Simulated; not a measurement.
# H4Be4Er4, r2SCAN: a self-consistent calculation at fixed positions

Program: an electronic-structure code (development build), plane waves with its own PAW datasets. The cell is a known structure type with other elements put in, at an estimated volume. It was generated, and needn't be a real material.

## Input

Lengths are in Å, energies in eV and positions fractional. Keys for the starting density, mixing and convergence are left out.

```yaml
crystal:
  lattice:
    - [1.63108722, 2.82512435, 0.0]
    - [-3.26217443, 5.6502487, 0.0]
    - [-1.63108722, 0.94170545, 7.97991887]
  atoms:
    - { symbol: H, position: [0.198, 0.302, 0.594] }
    - { symbol: H, position: [0.198, 0.802, 0.594] }
    - { symbol: H, position: [0.802, 0.198, 0.406] }
    - { symbol: H, position: [0.802, 0.698, 0.406] }
    - { symbol: Be, position: [0.3893, 0.1107, 0.1679] }
    - { symbol: Be, position: [0.3893, 0.6107, 0.1679] }
    - { symbol: Be, position: [0.6107, 0.3893, 0.8321] }
    - { symbol: Be, position: [0.6107, 0.8893, 0.8321] }
    - { symbol: Er, position: [0.11723, 0.38277, 0.35169] }
    - { symbol: Er, position: [0.11723, 0.88277, 0.35169] }
    - { symbol: Er, position: [0.88277, 0.11723, 0.64831] }
    - { symbol: Er, position: [0.88277, 0.61723, 0.64831] }
kpoints:
  mp_grid: { grid: [6, 4, 3], shift: [0.5, 0.0, 0.5] }
magnetization:
  spin_polarized: true
scf:
  occupations: { method: fermi_dirac, width: 0.0702 }
hamiltonian:
  pseudopotentials: { kind: paw }
  xc: r2scan
basis:
  ecutwfc: 500
```

## Result

- Free energy: -48824.7742 eV per cell, -4068.7312 eV per atom (its zero depends on the PAW datasets)
- Energy extrapolated to zero smearing: -48824.7461 eV per cell
- Valence electrons: 100
- k-points at the start of the run: 36
- Spin: collinear
- Total spin moment of the cell: about 11.7 μB

Electrons near each atom are the smooth valence density's integral over a sphere (radii in Å: H 0.66, Be 1.31, Er 1.40). The spheres may overlap, only waves up to 11 Å⁻¹ are summed, and the values aren't ionic charges. The spin moments are the program's own, from other spheres that don't overlap.

| Atom | Electrons | Spin moment, μB |
|---|---|---|
| H 1 | 0.84 | -0.01 |
| H 2 | 0.84 | -0.01 |
| H 3 | 0.84 | -0.01 |
| H 4 | 0.84 | -0.01 |
| Be 5 | 1.80 | -0.01 |
| Be 6 | 1.80 | -0.01 |
| Be 7 | 1.80 | -0.01 |
| Be 8 | 1.80 | -0.01 |
| Er 9 | 20.53 | 2.85 |
| Er 10 | 20.53 | 2.85 |
| Er 11 | 20.53 | 2.85 |
| Er 12 | 20.53 | 2.85 |

Long-wave Fourier components of the smooth valence density, as its integral over the cell times exp(-iG·r), in electrons:

| h k l | d, Å | Re | Im |
|---|---|---|---|
| 0 0 1 | 7.980 | -48.7 | 0.00 |
| 0 0 2 | 3.990 | -20.6 | 0.00 |
| 0 2 1 | 2.806 | 40.1 | 0.00 |
| 1 0 0 | 2.806 | 40.1 | 0.00 |
| 1 2 0 | 2.806 | 40.1 | 0.00 |
| 0 2 0 | 2.750 | 3.49 | 0.00 |
| 1 0 -1 | 2.750 | 3.48 | 0.00 |
| 1 2 1 | 2.750 | 3.49 | 0.00 |
| 0 0 3 | 2.660 | 49.3 | 0.00 |
| 0 2 2 | 2.555 | -50.3 | 0.00 |
| 1 0 1 | 2.555 | -50.3 | 0.00 |
| 1 2 -1 | 2.555 | -50.3 | 0.00 |
| 0 2 -1 | 2.433 | -38.6 | 0.00 |
| 1 0 -2 | 2.433 | -38.6 | 0.00 |

This state isn't known to be the ground state. An open f shell has many self-consistent states, and a run often ends in a higher one.
